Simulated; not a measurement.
# O9P3KAg, a composed functional: a self-consistent calculation at fixed positions

Program: an electronic-structure code (development build), plane waves with its own PAW datasets. The cell is a known structure type with other elements put in, at an estimated volume. It was generated, and needn't be a real material.

## Input

Lengths are in Å, energies in eV and positions fractional. Keys for the starting density, mixing and convergence are left out.

```yaml
crystal:
  lattice:
    - [5.154922, 2.976195, 2.37463]
    - [-5.154922, 2.976195, 2.37463]
    - [0.0, -5.95239, 2.37463]
  atoms:
    - { symbol: O, position: [0.6401, 0.9022, 0.9425] }
    - { symbol: O, position: [0.9425, 0.6401, 0.9022] }
    - { symbol: O, position: [0.9022, 0.9425, 0.6401] }
    - { symbol: P, position: [0.4795, 0.0311, 0.8974] }
    - { symbol: P, position: [0.8974, 0.4795, 0.0311] }
    - { symbol: P, position: [0.0311, 0.8974, 0.4795] }
    - { symbol: O, position: [0.2751, 0.8695, 0.6217] }
    - { symbol: O, position: [0.6217, 0.2751, 0.8695] }
    - { symbol: O, position: [0.8695, 0.6217, 0.2751] }
    - { symbol: K, position: [0.4933, 0.4933, 0.4933] }
    - { symbol: O, position: [0.3653, 0.0995, 0.0686] }
    - { symbol: O, position: [0.0686, 0.3653, 0.0995] }
    - { symbol: O, position: [0.0995, 0.0686, 0.3653] }
    - { symbol: Ag, position: [0.0, 0.0, 0.0] }
kpoints:
  mp_grid: { grid: [3, 3, 3], shift: [0.5, 0.5, 0.5] }
magnetization:
  spin_polarized: false
scf:
  occupations: { method: fermi_dirac }
  lower_state_search: "off"
hamiltonian:
  pseudopotentials: { kind: paw }
  xc: { exchange: b88, correlation: lda }
basis:
  ecutwfc: 420
```

## Result

- Free energy: -16738.4449 eV per cell, -1195.6032 eV per atom (its zero depends on the PAW datasets)
- Energy extrapolated to zero smearing: -16738.3473 eV per cell
- Valence electrons: 97
- k-points at the start of the run: 6
- Spin: not polarised

Electrons near each atom are the smooth valence density's integral over a sphere (radii in Å: O 0.95, P 1.39, K 1.40, Ag 1.40). The spheres may overlap, only waves up to 11 Å⁻¹ are summed, and the values aren't ionic charges.

| Atom | Electrons |
|---|---|
| O 1 | 5.92 |
| O 2 | 5.92 |
| O 3 | 5.92 |
| P 4 | 8.96 |
| P 5 | 8.96 |
| P 6 | 8.96 |
| O 7 | 5.98 |
| O 8 | 5.98 |
| O 9 | 5.98 |
| K 10 | 7.82 |
| O 11 | 5.91 |
| O 12 | 5.91 |
| O 13 | 5.91 |
| Ag 14 | 18.39 |

Long-wave Fourier components of the smooth valence density, as its integral over the cell times exp(-iG·r), in electrons:

| h k l | d, Å | Re | Im |
|---|---|---|---|
| 0 0 1 | 5.569 | 23.0 | 2.74 |
| 1 0 0 | 5.569 | 23.0 | 2.74 |
| 0 1 0 | 5.569 | 23.0 | 2.74 |
| 1 0 -1 | 5.155 | 18.4 | 17.4 |
| 0 1 -1 | 5.155 | 18.4 | -17.4 |
| 1 -1 0 | 5.155 | 18.4 | -17.4 |
| 1 -1 1 | 3.783 | -5.54 | -6.34 |
| 1 1 -1 | 3.783 | -5.54 | -6.34 |
| 1 -1 -1 | 3.783 | -5.54 | 6.34 |
| 1 0 1 | 3.308 | 6.43 | -0.58 |
| 1 1 0 | 3.308 | 6.43 | -0.58 |
| 0 1 1 | 3.308 | 6.43 | -0.58 |
| 0 1 -2 | 3.050 | 13.1 | 1.35 |
| 0 2 -1 | 3.050 | 15.4 | 0.11 |

This state isn't known to be the ground state.
